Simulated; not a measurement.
# Si2Tm, r2SCAN: a self-consistent calculation at fixed positions

Program: an electronic-structure code (development build), plane waves with its own PAW datasets. The cell is a known structure type with other elements put in, at an estimated volume. It was generated, and needn't be a real material.

## Input

Lengths are in Å, energies in eV and positions fractional. Keys for the starting density, mixing and convergence are left out.

```yaml
crystal:
  lattice:
    - [1.875891, 3.249134, 0.0]
    - [-1.875891, 3.249134, 0.0]
    - [0.0, 0.0, 4.316168]
  atoms:
    - { symbol: Si, position: [0.3333, 0.3334, 0.5] }
    - { symbol: Si, position: [0.6666, 0.6667, 0.5] }
    - { symbol: Tm, position: [0.0, 0.0, 0.0] }
kpoints:
  mp_grid: { grid: [6, 6, 4], shift: [0.0, 0.0, 0.0] }
magnetization:
  spin_polarized: false
scf:
  occupations: { method: fermi_dirac, width: 0.0858 }
  lower_state_search: standard
hamiltonian:
  pseudopotentials: { kind: paw }
  xc: r2scan
basis:
  ecutwfc: 500
```

## Result

- Free energy: -14201.3298 eV per cell, -4733.7766 eV per atom (its zero depends on the PAW datasets)
- Energy extrapolated to zero smearing: -14201.2327 eV per cell
- Valence electrons: 31
- k-points at the start of the run: 39
- Spin: not polarised

Electrons near each atom are the smooth valence density's integral over a sphere (radii in Å: Si 1.40, Tm 1.40). The spheres may overlap, only waves up to 11 Å⁻¹ are summed, and the values aren't ionic charges.

| Atom | Electrons |
|---|---|
| Si 1 | 4.05 |
| Si 2 | 4.05 |
| Tm 3 | 20.97 |

Long-wave Fourier components of the smooth valence density, as its integral over the cell times exp(-iG·r), in electrons:

| h k l | d, Å | Re | Im |
|---|---|---|---|
| 0 0 1 | 4.316 | 14.3 | 0.00 |
| 0 1 0 | 3.249 | 15.1 | 0.00 |
| 1 0 0 | 3.249 | 15.1 | 0.00 |
| 1 1 0 | 3.249 | 15.1 | 0.00 |
| 0 1 1 | 2.596 | 15.1 | 0.00 |
| 0 1 -1 | 2.596 | 15.1 | 0.00 |
| 1 0 1 | 2.596 | 15.1 | 0.00 |
| 1 0 -1 | 2.596 | 15.1 | 0.00 |
| 1 1 1 | 2.596 | 15.1 | 0.00 |
| 1 1 -1 | 2.596 | 15.1 | 0.00 |
| 0 0 2 | 2.158 | 12.8 | 0.00 |
| 1 -1 0 | 1.876 | 10.7 | 0.00 |
| 1 2 0 | 1.876 | 10.7 | 0.00 |
| 2 1 0 | 1.876 | 10.7 | 0.00 |

This state isn't known to be the ground state.
